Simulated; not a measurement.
# Ir2FeC6N6, r2SCAN: a self-consistent calculation at fixed positions

Program: an electronic-structure code (development build), plane waves with its own PAW datasets. The cell is disordered. It was generated, and needn't be a real material.

## Input

Lengths are in Å, energies in eV and positions fractional. Keys for the starting density, mixing and convergence are left out.

```yaml
crystal:
  lattice:
    - [6.237265, -0.546746, 0.123363]
    - [0.193218, 6.610645, -0.033754]
    - [-0.319942, 0.325374, 7.000716]
  atoms:
    - { symbol: Ir, position: [0.57159, 0.286341, 0.896224] }
    - { symbol: Ir, position: [0.360905, 0.573193, 0.512848] }
    - { symbol: Fe, position: [0.829264, 0.522412, 0.275235] }
    - { symbol: C, position: [0.389022, 0.873462, 0.817777] }
    - { symbol: C, position: [0.960716, 0.088619, 0.268017] }
    - { symbol: C, position: [0.730696, 0.119322, 0.541792] }
    - { symbol: C, position: [0.692301, 0.89067, 0.075429] }
    - { symbol: C, position: [0.947989, 0.415566, 0.67038] }
    - { symbol: C, position: [0.7284, 0.708459, 0.769899] }
    - { symbol: "N", position: [0.470488, 0.225461, 0.299768] }
    - { symbol: "N", position: [0.068899, 0.015684, 0.935923] }
    - { symbol: "N", position: [0.409211, 0.623911, 0.095851] }
    - { symbol: "N", position: [0.156243, 0.339673, 0.069628] }
    - { symbol: "N", position: [0.284489, 0.911198, 0.241656] }
    - { symbol: "N", position: [0.081393, 0.654811, 0.909706] }
kpoints:
  mp_grid: { grid: [3, 3, 3], shift: [0.5, 0.5, 0.5] }
magnetization:
  spin_polarized: false
scf:
  occupations: { method: fermi_dirac }
  lower_state_search: "off"
hamiltonian:
  pseudopotentials: { kind: paw }
  xc: r2scan
basis:
  ecutwfc: 500
```

## Result

- Free energy: -32122.9188 eV per cell, -2141.5279 eV per atom (its zero depends on the PAW datasets)
- Energy extrapolated to zero smearing: -32122.6114 eV per cell
- Valence electrons: 104
- k-points at the start of the run: 14
- Spin: not polarised

Electrons near each atom are the smooth valence density's integral over a sphere (radii in Å: Ir 1.40, Fe 1.40, C 1.06, N 1.02). The spheres may overlap, only waves up to 11 Å⁻¹ are summed, and the values aren't ionic charges.

| Atom | Electrons |
|---|---|
| Ir 1 | 15.16 |
| Ir 2 | 15.17 |
| Fe 3 | 14.58 |
| C 4 | 2.82 |
| C 5 | 2.82 |
| C 6 | 2.84 |
| C 7 | 2.86 |
| C 8 | 2.86 |
| C 9 | 2.85 |
| N 10 | 4.08 |
| N 11 | 4.05 |
| N 12 | 4.09 |
| N 13 | 4.07 |
| N 14 | 4.05 |
| N 15 | 4.07 |

Long-wave Fourier components of the smooth valence density, as its integral over the cell times exp(-iG·r), in electrons:

| h k l | d, Å | Re | Im |
|---|---|---|---|
| 0 0 1 | 7.007 | 9.04 | -7.74 |
| 0 1 0 | 6.598 | -23.7 | -3.32 |
| 1 0 0 | 6.249 | -12.7 | 1.93 |
| 0 1 1 | 4.898 | 13.2 | -2.61 |
| 1 0 -1 | 4.729 | -0.79 | 11.0 |
| 0 1 -1 | 4.714 | 8.31 | -12.6 |
| 1 -1 0 | 4.672 | -6.67 | -7.68 |
| 1 0 1 | 4.601 | 4.11 | -4.19 |
| 1 1 0 | 4.413 | 12.3 | 2.35 |
| 1 -1 -1 | 3.976 | 5.82 | -13.6 |
| 1 -1 1 | 3.804 | -3.60 | -14.8 |
| 1 1 1 | 3.744 | -17.7 | 10.7 |
| 1 1 -1 | 3.724 | 9.16 | -5.62 |
| 0 0 2 | 3.504 | -0.53 | 11.9 |

This state isn't known to be the ground state.
